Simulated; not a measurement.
# Ca2Au2Bi2, PBE: a self-consistent calculation at fixed positions

Program: an electronic-structure code (development build), plane waves with its own PAW datasets. The cell is disordered. It was generated, and needn't be a real material.

## Input

Lengths are in Å, energies in eV and positions fractional. Keys for the starting density, mixing and convergence are left out.

```yaml
crystal:
  lattice:
    - [5.787977, -0.416707, -0.269031]
    - [0.622398, 6.103188, 0.492265]
    - [0.423394, 1.5707, 4.984578]
  atoms:
    - { symbol: Ca, position: [0.989615, 0.599669, 0.082028] }
    - { symbol: Ca, position: [0.561585, 0.242375, 0.435909] }
    - { symbol: Au, position: [0.544357, 0.838383, 0.212083] }
    - { symbol: Au, position: [0.110532, 0.960141, 0.488517] }
    - { symbol: Bi, position: [0.491649, 0.609737, 0.814691] }
    - { symbol: Bi, position: [0.921947, 0.153022, 0.923284] }
kpoints:
  mp_grid: { grid: [3, 3, 4], shift: [0.5, 0.5, 0.5] }
magnetization:
  spin_polarized: false
scf:
  occupations: { method: fermi_dirac }
  lower_state_search: "off"
hamiltonian:
  pseudopotentials: { kind: paw }
  xc: pbe
basis:
  ecutwfc: 420
```

## Result

- Free energy: -54727.9826 eV per cell, -9121.3304 eV per atom (its zero depends on the PAW datasets)
- Energy extrapolated to zero smearing: -54727.9434 eV per cell
- Valence electrons: 88
- k-points at the start of the run: 18
- Spin: not polarised

Electrons near each atom are the smooth valence density's integral over a sphere (radii in Å: Ca 1.40, Au 1.40, Bi 1.40). The spheres may overlap, only waves up to 11 Å⁻¹ are summed, and the values aren't ionic charges.

| Atom | Electrons |
|---|---|
| Ca 1 | 8.45 |
| Ca 2 | 8.40 |
| Au 3 | 17.78 |
| Au 4 | 17.75 |
| Bi 5 | 12.89 |
| Bi 6 | 12.88 |

Long-wave Fourier components of the smooth valence density, as the integral over the cell of the density times exp(-iG·r), in electrons:

| h k l | d, Å | Re | Im |
|---|---|---|---|
| 1 0 0 | 5.807 | -4.06 | 2.75 |
| 0 1 0 | 5.688 | 16.1 | 12.5 |
| 0 0 1 | 4.847 | 2.51 | -7.12 |
| 0 1 1 | 4.671 | -6.39 | -6.69 |
| 1 1 0 | 4.109 | 16.4 | -16.7 |
| 1 -1 0 | 4.020 | 5.16 | 8.68 |
| 1 0 1 | 3.731 | 3.91 | 18.0 |
| 1 0 -1 | 3.711 | -1.30 | 5.16 |
| 1 1 1 | 3.682 | -8.93 | 16.8 |
| 1 -1 -1 | 3.599 | -4.20 | 13.2 |
| 0 1 -1 | 3.145 | -21.1 | 12.4 |
| 0 2 1 | 3.003 | 11.6 | -10.9 |
| 2 0 0 | 2.904 | 32.6 | -13.2 |
| 0 2 0 | 2.844 | 0.04 | -4.49 |

This state isn't known to be the ground state.
